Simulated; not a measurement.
# TmInIr4, a composed functional: a self-consistent calculation at fixed positions

Program: an electronic-structure code (development build), plane waves with its own PAW datasets. The cell is a known structure type with other elements put in, at an estimated volume. It was generated, and needn't be a real material.

## Input

Lengths are in Å, energies in eV and positions fractional. Keys for the starting density, mixing and convergence are left out.

```yaml
crystal:
  lattice:
    - [0.0, 3.661548, 3.661548]
    - [3.661548, 0.0, 3.661548]
    - [3.661548, 3.661548, 0.0]
  atoms:
    - { symbol: Tm, position: [0.75, 0.75, 0.75] }
    - { symbol: In, position: [0.0, 0.0, 0.0] }
    - { symbol: Ir, position: [0.37437, 0.37437, 0.37437] }
    - { symbol: Ir, position: [0.87689, 0.37437, 0.37437] }
    - { symbol: Ir, position: [0.37437, 0.37437, 0.87689] }
    - { symbol: Ir, position: [0.37437, 0.87689, 0.37437] }
kpoints:
  mp_grid: { grid: [3, 3, 3], shift: [0, 0, 0] }
magnetization:
  spin_polarized: false
scf:
  occupations: { method: fermi_dirac, width: 0.0103 }
hamiltonian:
  pseudopotentials: { kind: paw }
  xc:
    exchange: pbe
    correlation: pbe
    exx: { coeff: 0.195, omega: 0.138 }
basis:
  ecutwfc: 420
```

## Result

The hybrid ran on the mesh above. Its free energy and density were then corrected to a 4×4×4 mesh, by adding the change that a PBE run showed between the two meshes.

- Free energy: -66257.9390 eV per cell, -11042.9898 eV per atom (its zero depends on the PAW datasets)
- Valence electrons: 104
- Spin: not polarised

Electrons near each atom are the smooth valence density's integral over a sphere (radii in Å: Tm 1.40, In 1.40, Ir 1.40). The spheres may overlap, only waves up to 11 Å⁻¹ are summed, and the values aren't ionic charges.

| Atom | Electrons |
|---|---|
| Tm 1 | 20.98 |
| In 2 | 11.44 |
| Ir 3 | 16.37 |
| Ir 4 | 16.36 |
| Ir 5 | 16.36 |
| Ir 6 | 16.37 |

Long-wave Fourier components of the smooth valence density, as its integral over the cell times exp(-iG·r), in electrons:

| h k l | d, Å | Re | Im |
|---|---|---|---|
| 0 1 0 | 4.228 | -8.41 | 0.13 |
| 1 0 0 | 4.228 | -8.40 | 0.14 |
| 0 0 1 | 4.228 | -8.40 | 0.14 |
| 1 1 1 | 4.228 | -8.41 | -0.13 |
| 0 1 1 | 3.662 | -9.03 | 0.00 |
| 1 0 1 | 3.662 | -9.03 | 0.02 |
| 1 1 0 | 3.662 | -9.03 | 0.00 |
| 1 -1 0 | 2.589 | 20.6 | -0.01 |
| 0 1 -1 | 2.589 | 20.6 | 0.01 |
| 1 0 -1 | 2.589 | 20.6 | 0.00 |
| 1 2 1 | 2.589 | 20.6 | 0.00 |
| 2 1 1 | 2.589 | 20.6 | -0.01 |
| 1 1 2 | 2.589 | 20.6 | -0.01 |
| 0 2 1 | 2.208 | 15.1 | -22.1 |

This state isn't known to be the ground state.
